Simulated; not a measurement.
# Si2Mn2Tb, PBE: a self-consistent calculation at fixed positions

Program: an electronic-structure code (development build), plane waves with its own PAW datasets. The cell is disordered. It was generated, and needn't be a real material.

## Input

Lengths are in Å, energies in eV and positions fractional. Keys for the starting density, mixing and convergence are left out.

```yaml
crystal:
  lattice:
    - [4.938286, -1.138423, -0.249527]
    - [-0.120054, 4.62626, 0.32369]
    - [-0.517276, 0.0016, 3.674395]
  atoms:
    - { symbol: Si, position: [0.608146, 0.069567, 0.321585] }
    - { symbol: Si, position: [0.911486, 0.265619, 0.791598] }
    - { symbol: Mn, position: [0.313449, 0.398123, 0.237206] }
    - { symbol: Mn, position: [0.663505, 0.741013, 0.905038] }
    - { symbol: Tb, position: [0.13461, 0.828726, 0.57346] }
kpoints:
  mp_grid: { grid: [4, 4, 5], shift: [0.0, 0.5, 0.5] }
magnetization:
  spin_polarized: false
scf:
  occupations: { method: fermi_dirac }
  lower_state_search: "off"
hamiltonian:
  pseudopotentials: { kind: paw }
  xc: pbe
basis:
  ecutwfc: 420
```

## Result

- Free energy: -19006.3077 eV per cell, -3801.2615 eV per atom (its zero depends on the PAW datasets)
- Energy extrapolated to zero smearing: -19005.8973 eV per cell
- Valence electrons: 57
- k-points at the start of the run: 40
- Spin: not polarised

Electrons near each atom are the smooth valence density's integral over a sphere (radii in Å: Si 1.40, Mn 1.40, Tb 1.40). The spheres may overlap, only waves up to 11 Å⁻¹ are summed, and the values aren't ionic charges.

| Atom | Electrons |
|---|---|
| Si 1 | 3.75 |
| Si 2 | 3.68 |
| Mn 3 | 14.55 |
| Mn 4 | 14.62 |
| Tb 5 | 17.13 |

Long-wave Fourier components of the smooth valence density, as its integral over the cell times exp(-iG·r), in electrons:

| h k l | d, Å | Re | Im |
|---|---|---|---|
| 1 0 0 | 4.837 | -1.36 | -9.45 |
| 0 1 0 | 4.487 | -1.87 | 14.8 |
| 1 -1 0 | 3.781 | 13.0 | 0.62 |
| 0 0 1 | 3.646 | -1.69 | 1.03 |
| 1 0 -1 | 3.187 | -0.48 | 8.17 |
| 1 1 0 | 2.950 | 0.10 | 6.86 |
| 0 1 1 | 2.869 | -21.9 | 8.22 |
| 1 -1 -1 | 2.860 | 5.30 | 19.1 |
| 0 1 -1 | 2.792 | 9.19 | -10.1 |
| 1 0 1 | 2.697 | -20.3 | 18.4 |
| 1 -1 1 | 2.439 | 16.2 | 7.44 |
| 2 0 0 | 2.418 | -11.1 | -11.0 |
| 1 1 -1 | 2.397 | -25.5 | -8.08 |
| 2 -1 0 | 2.385 | -15.4 | -7.79 |

This state isn't known to be the ground state.
